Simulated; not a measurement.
# Cu4Sb4S8, r2SCAN +U: a self-consistent calculation at fixed positions

Program: an electronic-structure code (development build), plane waves with its own PAW datasets. The cell is a known structure type with other elements put in, at an estimated volume. It was generated, and needn't be a real material.

## Input

Lengths are in Å, energies in eV and positions fractional. Keys for the starting density, mixing and convergence are left out.

```yaml
crystal:
  lattice:
    - [6.032193, 0.0, 0.0]
    - [0.0, 3.849473, 0.0]
    - [0.0, 0.0, 14.265966]
  atoms:
    - { symbol: Cu, position: [0.746, 0.75, 0.1721] }
    - { symbol: Cu, position: [0.754, 0.25, 0.6721] }
    - { symbol: Cu, position: [0.246, 0.75, 0.3279] }
    - { symbol: Cu, position: [0.254, 0.25, 0.8279] }
    - { symbol: Sb, position: [0.2318, 0.25, 0.0638] }
    - { symbol: Sb, position: [0.2682, 0.75, 0.5638] }
    - { symbol: Sb, position: [0.7318, 0.25, 0.4362] }
    - { symbol: Sb, position: [0.7682, 0.75, 0.9362] }
    - { symbol: S, position: [0.647, 0.25, 0.102] }
    - { symbol: S, position: [0.853, 0.75, 0.602] }
    - { symbol: S, position: [0.147, 0.25, 0.398] }
    - { symbol: S, position: [0.353, 0.75, 0.898] }
    - { symbol: S, position: [0.129, 0.75, 0.182] }
    - { symbol: S, position: [0.371, 0.25, 0.682] }
    - { symbol: S, position: [0.629, 0.75, 0.318] }
    - { symbol: S, position: [0.871, 0.25, 0.818] }
kpoints:
  mp_grid: { grid: [3, 5, 2], shift: [0.0, 0.0, 0.5] }
magnetization:
  spin_polarized: false
scf:
  occupations: { method: fermi_dirac, width: 0.014 }
  lower_state_search: "off"
hamiltonian:
  pseudopotentials: { kind: paw }
  xc: r2scan
  hubbard:
    projectors: all-electron-ortho-atomic
    sites: [{ species: Cu, l: d, u_eff: 2.68 }]
basis:
  ecutwfc: 500
```

## Result

- Free energy: -59771.3558 eV per cell, -3735.7097 eV per atom (its zero depends on the PAW datasets)
- Energy extrapolated to zero smearing: -59771.3558 eV per cell
- Valence electrons: 184
- k-points at the start of the run: 6
- Spin: not polarised

Electrons near each atom are the smooth valence density's integral over a sphere (radii in Å: Cu 1.40, Sb 1.40, S 1.32). The spheres may overlap, only waves up to 11 Å⁻¹ are summed, and the values aren't ionic charges.

| Atom | Electrons |
|---|---|
| Cu 1 | 18.98 |
| Cu 2 | 18.98 |
| Cu 3 | 18.98 |
| Cu 4 | 18.98 |
| Sb 5 | 12.86 |
| Sb 6 | 12.86 |
| Sb 7 | 12.86 |
| Sb 8 | 12.86 |
| S 9 | 5.41 |
| S 10 | 5.41 |
| S 11 | 5.41 |
| S 12 | 5.41 |
| S 13 | 5.42 |
| S 14 | 5.42 |
| S 15 | 5.42 |
| S 16 | 5.42 |

Eigenvalues of the Hubbard occupation matrices (for one spin):

- Cu 1 3d: 0.97 0.98 0.98 0.98 0.99
- Cu 2 3d: 0.97 0.98 0.98 0.98 0.99
- Cu 3 3d: 0.97 0.98 0.98 0.98 0.99
- Cu 4 3d: 0.97 0.98 0.98 0.98 0.99

Long-wave Fourier components of the smooth valence density, as its integral over the cell times exp(-iG·r), in electrons:

| h k l | d, Å | Re | Im |
|---|---|---|---|
| 0 0 2 | 7.133 | -11.0 | 0.00 |
| 1 0 1 | 5.556 | 0.61 | 0.00 |
| 1 0 -1 | 5.556 | 0.61 | 0.00 |
| 1 0 2 | 4.606 | 26.8 | 0.00 |
| 1 0 -2 | 4.606 | -26.8 | 0.00 |
| 1 0 3 | 3.735 | -2.93 | 0.00 |
| 1 0 -3 | 3.735 | -2.93 | 0.00 |
| 0 1 1 | 3.716 | 44.4 | 0.00 |
| 0 1 -1 | 3.716 | -44.4 | 0.00 |
| 0 0 4 | 3.567 | -37.7 | 0.00 |
| 1 1 1 | 3.164 | -50.9 | 0.00 |
| 1 1 -1 | 3.164 | -50.9 | 0.00 |
| 1 -1 1 | 3.164 | 50.9 | 0.00 |
| 1 -1 -1 | 3.164 | 50.9 | 0.00 |

This state isn't known to be the ground state.
